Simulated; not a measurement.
# Ba2InTaO6, r2SCAN: a self-consistent calculation at fixed positions

Program: an electronic-structure code (development build), plane waves with its own PAW datasets. The cell is a known structure type with other elements put in, at an estimated volume. It was generated, and needn't be a real material.

## Input

Lengths are in Å, energies in eV and positions fractional. Keys for the starting density, mixing and convergence are left out.

```yaml
crystal:
  lattice:
    - [-2.991517, 2.984686, 4.214825]
    - [2.978268, -2.984686, 4.214825]
    - [2.991517, 2.984686, -4.214825]
  atoms:
    - { symbol: Ba, position: [0.249, 0.751, 0.502] }
    - { symbol: Ba, position: [0.751, 0.249, 0.498] }
    - { symbol: In, position: [0.0, 0.0, 0.0] }
    - { symbol: Ta, position: [0.5, 0.5, 0.0] }
    - { symbol: O, position: [0.251, 0.288, 0.037] }
    - { symbol: O, position: [0.749, 0.712, 0.963] }
    - { symbol: O, position: [0.2023, 0.2323, 0.502] }
    - { symbol: O, position: [0.2697, 0.7677, 0.97] }
    - { symbol: O, position: [0.7977, 0.7677, 0.498] }
    - { symbol: O, position: [0.7303, 0.2323, 0.03] }
kpoints:
  mp_grid: { grid: [4, 4, 4], shift: [0.5, 0.5, 0.5] }
magnetization:
  spin_polarized: false
scf:
  occupations: { method: gaussian, width: 0.0311 }
  lower_state_search: "off"
hamiltonian:
  pseudopotentials: { kind: paw }
  xc: r2scan
basis:
  ecutwfc: 500
```

## Result

- Free energy: -30909.2215 eV per cell, -3090.9222 eV per atom (its zero depends on the PAW datasets)
- Energy extrapolated to zero smearing: -30909.2215 eV per cell
- Valence electrons: 82
- k-points at the start of the run: 22
- Spin: not polarised

Electrons near each atom are the smooth valence density's integral over a sphere (radii in Å: Ba 1.40, In 1.40, Ta 1.40, O 0.95). The spheres may overlap, only waves up to 11 Å⁻¹ are summed, and the values aren't ionic charges.

| Atom | Electrons |
|---|---|
| Ba 1 | 7.38 |
| Ba 2 | 7.38 |
| In 3 | 11.70 |
| Ta 4 | 11.09 |
| O 5 | 5.71 |
| O 6 | 5.71 |
| O 7 | 5.70 |
| O 8 | 5.70 |
| O 9 | 5.70 |
| O 10 | 5.70 |

Long-wave Fourier components of the smooth valence density, as the integral over the cell of the density times exp(-iG·r), in electrons:

| h k l | d, Å | Re | Im |
|---|---|---|---|
| 1 0 -1 | 4.875 | -3.91 | 0.00 |
| 0 1 -1 | 4.872 | 2.60 | 0.00 |
| 1 0 0 | 4.872 | 2.60 | 0.00 |
| 0 1 0 | 4.868 | 0.59 | 0.00 |
| 1 -1 0 | 4.221 | 17.1 | 0.00 |
| 0 0 1 | 4.221 | 17.1 | 0.00 |
| 1 1 -1 | 4.215 | 15.7 | 0.00 |
| 1 -1 -1 | 2.985 | 10.8 | 0.00 |
| 1 -1 1 | 2.985 | 11.7 | 0.00 |
| 1 1 -2 | 2.984 | 10.9 | 0.00 |
| 2 0 -1 | 2.984 | 10.9 | 0.00 |
| 0 2 -1 | 2.981 | 12.2 | 0.00 |
| 1 1 0 | 2.981 | 12.2 | 0.00 |
| 2 -1 -1 | 2.546 | 3.73 | 0.00 |

This state isn't known to be the ground state.
